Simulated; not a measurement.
# O3Au3Ca3, PBE: a self-consistent calculation at fixed positions

Program: an electronic-structure code (development build), plane waves with its own PAW datasets. The cell is a known structure type with other elements put in, at an estimated volume. It was generated, and needn't be a real material.

## Input

Lengths are in Å, energies in eV and positions fractional. Keys for the starting density, mixing and convergence are left out.

```yaml
crystal:
  lattice:
    - [6.61799, 0.0, 0.0]
    - [-3.308995, 5.731349, 0.0]
    - [0.0, 0.0, 3.921007]
  atoms:
    - { symbol: O, position: [0.3333, 0.6667, 0.0] }
    - { symbol: O, position: [0.6667, 0.3333, 0.0] }
    - { symbol: Au, position: [0.2505, 0.0, 0.0] }
    - { symbol: Au, position: [0.7495, 0.7495, 0.0] }
    - { symbol: Au, position: [0.0, 0.2505, 0.0] }
    - { symbol: Ca, position: [0.5871, 0.0, 0.5] }
    - { symbol: Ca, position: [0.4129, 0.4129, 0.5] }
    - { symbol: Ca, position: [0.0, 0.5871, 0.5] }
    - { symbol: O, position: [0.0, 0.0, 0.5] }
kpoints:
  mp_grid: { grid: [3, 3, 5], shift: [0.0, 0.0, 0.5] }
magnetization:
  spin_polarized: false
scf:
  occupations: { method: fermi_dirac }
  lower_state_search: "off"
hamiltonian:
  pseudopotentials: { kind: paw }
  xc: pbe
basis:
  ecutwfc: 420
```

## Result

- Free energy: -46601.6061 eV per cell, -5177.9562 eV per atom (its zero depends on the PAW datasets)
- Energy extrapolated to zero smearing: -46601.5533 eV per cell
- Valence electrons: 105
- k-points at the start of the run: 12
- Spin: not polarised

Electrons near each atom are the smooth valence density's integral over a sphere (radii in Å: O 0.95, Au 1.40, Ca 1.40). The spheres may overlap, only waves up to 11 Å⁻¹ are summed, and the values aren't ionic charges.

| Atom | Electrons |
|---|---|
| O 1 | 5.45 |
| O 2 | 5.45 |
| Au 3 | 17.85 |
| Au 4 | 17.85 |
| Au 5 | 17.85 |
| Ca 6 | 8.47 |
| Ca 7 | 8.47 |
| Ca 8 | 8.47 |
| O 9 | 5.45 |

Long-wave Fourier components of the smooth valence density, as its integral over the cell times exp(-iG·r), in electrons:

| h k l | d, Å | Re | Im |
|---|---|---|---|
| 0 1 0 | 5.731 | 10.7 | 0.00 |
| 1 0 0 | 5.731 | 10.7 | 0.00 |
| 1 -1 0 | 5.731 | 10.7 | 0.00 |
| 0 0 1 | 3.921 | 27.4 | 0.00 |
| 1 1 0 | 3.309 | -6.32 | -13.9 |
| 1 -2 0 | 3.309 | -6.32 | -13.9 |
| 2 -1 0 | 3.309 | -6.32 | 13.9 |
| 0 1 1 | 3.236 | 7.17 | 0.00 |
| 0 1 -1 | 3.236 | 7.17 | 0.00 |
| 1 0 1 | 3.236 | 7.17 | 0.00 |
| 1 0 -1 | 3.236 | 7.17 | 0.00 |
| 1 -1 1 | 3.236 | 7.17 | 0.00 |
| 1 -1 -1 | 3.236 | 7.17 | 0.00 |
| 0 2 0 | 2.866 | -0.90 | 0.00 |

This state isn't known to be the ground state.
